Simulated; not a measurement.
# Rb2Cu4Br6, a composed functional: a self-consistent calculation at fixed positions

Program: an electronic-structure code (development build), plane waves with its own PAW datasets. The cell is a known structure type with other elements put in, at an estimated volume. It was generated, and needn't be a real material.

## Input

Lengths are in Å, energies in eV and positions fractional. Keys for the starting density, mixing and convergence are left out.

```yaml
crystal:
  lattice:
    - [4.91104, 6.143153, 0.0]
    - [4.91104, -6.143153, 0.0]
    - [0.0, 0.0, -5.784259]
  atoms:
    - { symbol: Rb, position: [0.678, 0.322, 0.75] }
    - { symbol: Rb, position: [0.322, 0.678, 0.25] }
    - { symbol: Cu, position: [0.844, 0.844, 0.0] }
    - { symbol: Cu, position: [0.156, 0.156, 0.5] }
    - { symbol: Cu, position: [0.156, 0.156, 0.0] }
    - { symbol: Cu, position: [0.844, 0.844, 0.5] }
    - { symbol: Br, position: [0.1181, 0.8819, 0.75] }
    - { symbol: Br, position: [0.8819, 0.1181, 0.25] }
    - { symbol: Br, position: [0.596, 0.8332, 0.75] }
    - { symbol: Br, position: [0.404, 0.1668, 0.25] }
    - { symbol: Br, position: [0.8332, 0.596, 0.25] }
    - { symbol: Br, position: [0.1668, 0.404, 0.75] }
kpoints:
  mp_grid: { grid: [3, 3, 3], shift: [0.0, 0.0, 0.0] }
magnetization:
  spin_polarized: false
scf:
  occupations: { method: gaussian, width: 0.0575 }
  lower_state_search: "off"
hamiltonian:
  pseudopotentials: { kind: paw }
  xc: { exchange: pbe, correlation: pbe }
basis:
  ecutwfc: 420
```

## Result

- Free energy: -49743.6194 eV per cell, -4145.3016 eV per atom (its zero depends on the PAW datasets)
- Energy extrapolated to zero smearing: -49743.6194 eV per cell
- Valence electrons: 136
- k-points at the start of the run: 8
- Spin: not polarised

Electrons near each atom are the smooth valence density's integral over a sphere (radii in Å: Rb 1.40, Cu 1.40, Br 1.40). The spheres may overlap, only waves up to 11 Å⁻¹ are summed, and the values aren't ionic charges.

| Atom | Electrons |
|---|---|
| Rb 1 | 7.44 |
| Rb 2 | 7.44 |
| Cu 3 | 18.48 |
| Cu 4 | 18.48 |
| Cu 5 | 18.48 |
| Cu 6 | 18.48 |
| Br 7 | 6.19 |
| Br 8 | 6.19 |
| Br 9 | 6.15 |
| Br 10 | 6.15 |
| Br 11 | 6.15 |
| Br 12 | 6.15 |

Long-wave Fourier components of the smooth valence density, as its integral over the cell times exp(-iG·r), in electrons:

| h k l | d, Å | Re | Im |
|---|---|---|---|
| 0 1 0 | 7.672 | 38.7 | 0.00 |
| 1 0 0 | 7.672 | 38.7 | 0.00 |
| 1 -1 0 | 6.143 | 64.6 | 0.00 |
| 1 1 0 | 4.911 | -21.5 | 0.00 |
| 0 1 1 | 4.619 | 1.57 | 0.00 |
| 0 1 -1 | 4.619 | -1.57 | 0.00 |
| 1 0 1 | 4.619 | -1.57 | 0.00 |
| 1 0 -1 | 4.619 | 1.57 | 0.00 |
| 1 -1 1 | 4.211 | -0.06 | 0.00 |
| 1 -1 -1 | 4.211 | 0.06 | 0.00 |
| 0 2 0 | 3.836 | -31.4 | 0.00 |
| 2 0 0 | 3.836 | -31.4 | 0.00 |
| 1 -2 0 | 3.780 | 43.1 | 0.00 |
| 2 -1 0 | 3.780 | 43.1 | 0.00 |

This state isn't known to be the ground state.
